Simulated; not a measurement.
# Br6Au2Rb2, PBE: a self-consistent calculation at fixed positions

Program: an electronic-structure code (development build), plane waves with its own PAW datasets. The cell is disordered. It was generated, and needn't be a real material.

## Input

Lengths are in Å, energies in eV and positions fractional. Keys for the starting density, mixing and convergence are left out.

```yaml
crystal:
  lattice:
    - [5.98188, 0.04501, -0.191461]
    - [0.921293, 8.408839, 0.001203]
    - [1.116664, 1.017828, 7.369219]
  atoms:
    - { symbol: Br, position: [0.481637, 0.645427, 0.370091] }
    - { symbol: Br, position: [0.282275, 0.015959, 0.673289] }
    - { symbol: Au, position: [0.592579, 0.689855, 0.749232] }
    - { symbol: Rb, position: [0.001759, 0.407015, 0.494878] }
    - { symbol: Rb, position: [0.260459, 0.039433, 0.157952] }
    - { symbol: Au, position: [0.627665, 0.380343, 0.12675] }
    - { symbol: Br, position: [0.842999, 0.941642, 0.882989] }
    - { symbol: Br, position: [0.186763, 0.637038, 0.039105] }
    - { symbol: Br, position: [0.732876, 0.039581, 0.46042] }
    - { symbol: Br, position: [0.476868, 0.312548, 0.769205] }
kpoints:
  mp_grid: { grid: [3, 2, 3], shift: [0.0, 0.0, 0.0] }
magnetization:
  spin_polarized: false
scf:
  occupations: { method: fermi_dirac }
  lower_state_search: "off"
hamiltonian:
  pseudopotentials: { kind: paw }
  xc: pbe
basis:
  ecutwfc: 420
```

## Result

- Free energy: -49535.3462 eV per cell, -4953.5346 eV per atom (its zero depends on the PAW datasets)
- Energy extrapolated to zero smearing: -49535.2219 eV per cell
- Valence electrons: 98
- k-points at the start of the run: 10
- Spin: not polarised

Electrons near each atom are the smooth valence density's integral over a sphere (radii in Å: Br 1.40, Au 1.40, Rb 1.40). The spheres may overlap, only waves up to 11 Å⁻¹ are summed, and the values aren't ionic charges.

| Atom | Electrons |
|---|---|
| Br 1 | 5.92 |
| Br 2 | 5.87 |
| Au 3 | 17.47 |
| Rb 4 | 7.43 |
| Rb 5 | 7.43 |
| Au 6 | 17.50 |
| Br 7 | 5.87 |
| Br 8 | 5.91 |
| Br 9 | 5.91 |
| Br 10 | 5.92 |

Long-wave Fourier components of the smooth valence density, as its integral over the cell times exp(-iG·r), in electrons:

| h k l | d, Å | Re | Im |
|---|---|---|---|
| 0 1 0 | 8.320 | -10.6 | 2.21 |
| 0 0 1 | 7.397 | 6.91 | 6.44 |
| 0 1 1 | 5.955 | -21.1 | 3.85 |
| 1 0 0 | 5.913 | -26.5 | 12.2 |
| 0 1 -1 | 5.182 | 12.0 | -6.62 |
| 1 1 0 | 5.066 | 12.8 | -14.6 |
| 1 0 1 | 4.868 | -10.1 | -5.12 |
| 1 -1 0 | 4.607 | 10.9 | -5.05 |
| 1 1 1 | 4.562 | 20.7 | -6.88 |
| 1 0 -1 | 4.404 | -2.57 | 6.35 |
| 0 2 0 | 4.160 | 4.21 | 1.48 |
| 1 -1 1 | 3.915 | -8.97 | -3.18 |
| 1 -1 -1 | 3.905 | 17.3 | -32.1 |
| 1 1 -1 | 3.880 | 8.48 | 20.1 |

This state isn't known to be the ground state.
